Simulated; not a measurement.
# NbF6Rb2, PBE: a self-consistent calculation at fixed positions

Program: an electronic-structure code (development build), plane waves with its own PAW datasets. The cell is strained, with displaced atoms. It was generated, and needn't be a real material.

## Input

Lengths are in Å, energies in eV and positions fractional. Keys for the starting density, mixing and convergence are left out.

```yaml
crystal:
  lattice:
    - [2.95306, 5.45592, -0.039871]
    - [-3.018803, 5.493877, 0.017931]
    - [-0.045708, -0.010016, 4.852763]
  atoms:
    - { symbol: Nb, position: [0.003933, 0.012485, 0.006804] }
    - { symbol: F, position: [0.158727, 0.703063, 0.181158] }
    - { symbol: F, position: [0.165381, 0.153074, 0.21503] }
    - { symbol: F, position: [0.69174, 0.161656, 0.209777] }
    - { symbol: F, position: [0.855953, 0.311845, 0.813286] }
    - { symbol: F, position: [0.299681, 0.851202, 0.791962] }
    - { symbol: F, position: [0.83158, 0.846346, 0.805398] }
    - { symbol: Rb, position: [0.346988, 0.328441, 0.676541] }
    - { symbol: Rb, position: [0.675132, 0.6741, 0.338184] }
kpoints:
  mp_grid: { grid: [4, 4, 4], shift: [0.5, 0.5, 0.5] }
magnetization:
  spin_polarized: false
scf:
  occupations: { method: fermi_dirac, width: 0.0693 }
  lower_state_search: "off"
hamiltonian:
  pseudopotentials: { kind: paw }
  xc: pbe
basis:
  ecutwfc: 420
```

## Result

- Free energy: -15946.2042 eV per cell, -1771.8005 eV per atom (its zero depends on the PAW datasets)
- Energy extrapolated to zero smearing: -15946.1377 eV per cell
- Valence electrons: 73
- k-points at the start of the run: 32
- Spin: not polarised

Electrons near each atom are the smooth valence density's integral over a sphere (radii in Å: Nb 1.40, F 0.96, Rb 1.40). The spheres may overlap, only waves up to 11 Å⁻¹ are summed, and the values aren't ionic charges.

| Atom | Electrons |
|---|---|
| Nb 1 | 12.69 |
| F 2 | 6.80 |
| F 3 | 6.75 |
| F 4 | 6.76 |
| F 5 | 6.80 |
| F 6 | 6.78 |
| F 7 | 6.71 |
| Rb 8 | 7.45 |
| Rb 9 | 7.45 |

Long-wave Fourier components of the smooth valence density, as its integral over the cell times exp(-iG·r), in electrons:

| h k l | d, Å | Re | Im |
|---|---|---|---|
| 1 1 0 | 5.474 | 12.7 | -1.31 |
| 0 1 0 | 5.269 | 14.2 | -0.77 |
| 1 0 0 | 5.215 | 12.9 | -0.13 |
| 0 0 1 | 4.852 | 15.5 | -0.25 |
| 1 1 -1 | 3.639 | 13.5 | 0.66 |
| 1 1 1 | 3.623 | 13.7 | -1.01 |
| 0 1 1 | 3.596 | 11.2 | -0.90 |
| 1 0 -1 | 3.586 | 14.1 | -0.02 |
| 0 1 -1 | 3.543 | 13.0 | 0.62 |
| 1 0 1 | 3.519 | 13.1 | -0.81 |
| 1 2 0 | 3.131 | 5.04 | -1.26 |
| 2 1 0 | 3.097 | 4.66 | -4.10 |
| 1 -1 0 | 2.985 | 4.79 | -0.79 |
| 2 2 0 | 2.737 | -10.7 | -0.15 |

This state isn't known to be the ground state.
